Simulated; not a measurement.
# KErSe2, PBE: a self-consistent calculation at fixed positions

Program: an electronic-structure code (development build), plane waves with its own PAW datasets. The cell is a slab in vacuum. It was generated, and needn't be a real material.

## Input

Lengths are in Å, energies in eV and positions fractional. Keys for the starting density, mixing and convergence are left out.

```yaml
crystal:
  lattice:
    - [4.081257, 0.0, 0.0]
    - [2.065635, 3.485095, 0.0]
    - [0.0, 0.0, 19.857842]
  atoms:
    - { symbol: K, position: [0.810758, 0.794594, 0.227523] }
    - { symbol: Er, position: [0.485969, 0.465281, 0.039545] }
    - { symbol: Se, position: [0.163932, 0.111423, 0.116202] }
    - { symbol: Se, position: [0.472769, 0.483784, 0.339875] }
kpoints:
  mp_grid: { grid: [5, 5, 1], shift: [0.0, 0.0, 0.0] }
magnetization:
  spin_polarized: false
scf:
  occupations: { method: fermi_dirac }
  lower_state_search: "off"
hamiltonian:
  pseudopotentials: { kind: paw }
  xc: pbe
basis:
  ecutwfc: 420
```

## Result

- Free energy: -24564.2854 eV per cell, -6141.0714 eV per atom (its zero depends on the PAW datasets)
- Energy extrapolated to zero smearing: -24563.9550 eV per cell
- Valence electrons: 63
- k-points at the start of the run: 13
- Spin: not polarised

Electrons near each atom are the smooth valence density's integral over a sphere (radii in Å: K 1.40, Er 1.40, Se 1.40). The spheres may overlap, only waves up to 11 Å⁻¹ are summed, and the values aren't ionic charges.

| Atom | Electrons |
|---|---|
| K 1 | 7.89 |
| Er 2 | 20.02 |
| Se 3 | 15.15 |
| Se 4 | 14.61 |

Long-wave Fourier components of the smooth valence density, as its integral over the cell times exp(-iG·r), in electrons:

| h k l | d, Å | Re | Im |
|---|---|---|---|
| 0 0 1 | 19.858 | 25.5 | -38.1 |
| 0 0 2 | 9.929 | 5.47 | -13.7 |
| 0 0 3 | 6.619 | 17.2 | -20.3 |
| 0 0 4 | 4.965 | -6.31 | -25.4 |
| 0 0 5 | 3.972 | -5.79 | -2.81 |
| 1 1 0 | 3.533 | 20.3 | -0.35 |
| 1 0 0 | 3.511 | -19.3 | -8.43 |
| 0 1 0 | 3.485 | -16.5 | -6.87 |
| 1 1 1 | 3.478 | 5.99 | -13.1 |
| 1 1 -1 | 3.478 | 7.02 | 2.27 |
| 1 0 1 | 3.457 | -7.80 | 0.38 |
| 1 0 -1 | 3.457 | -0.52 | -14.7 |
| 0 1 1 | 3.433 | -3.20 | -1.50 |
| 0 1 -1 | 3.433 | -0.07 | -13.7 |

This state isn't known to be the ground state.
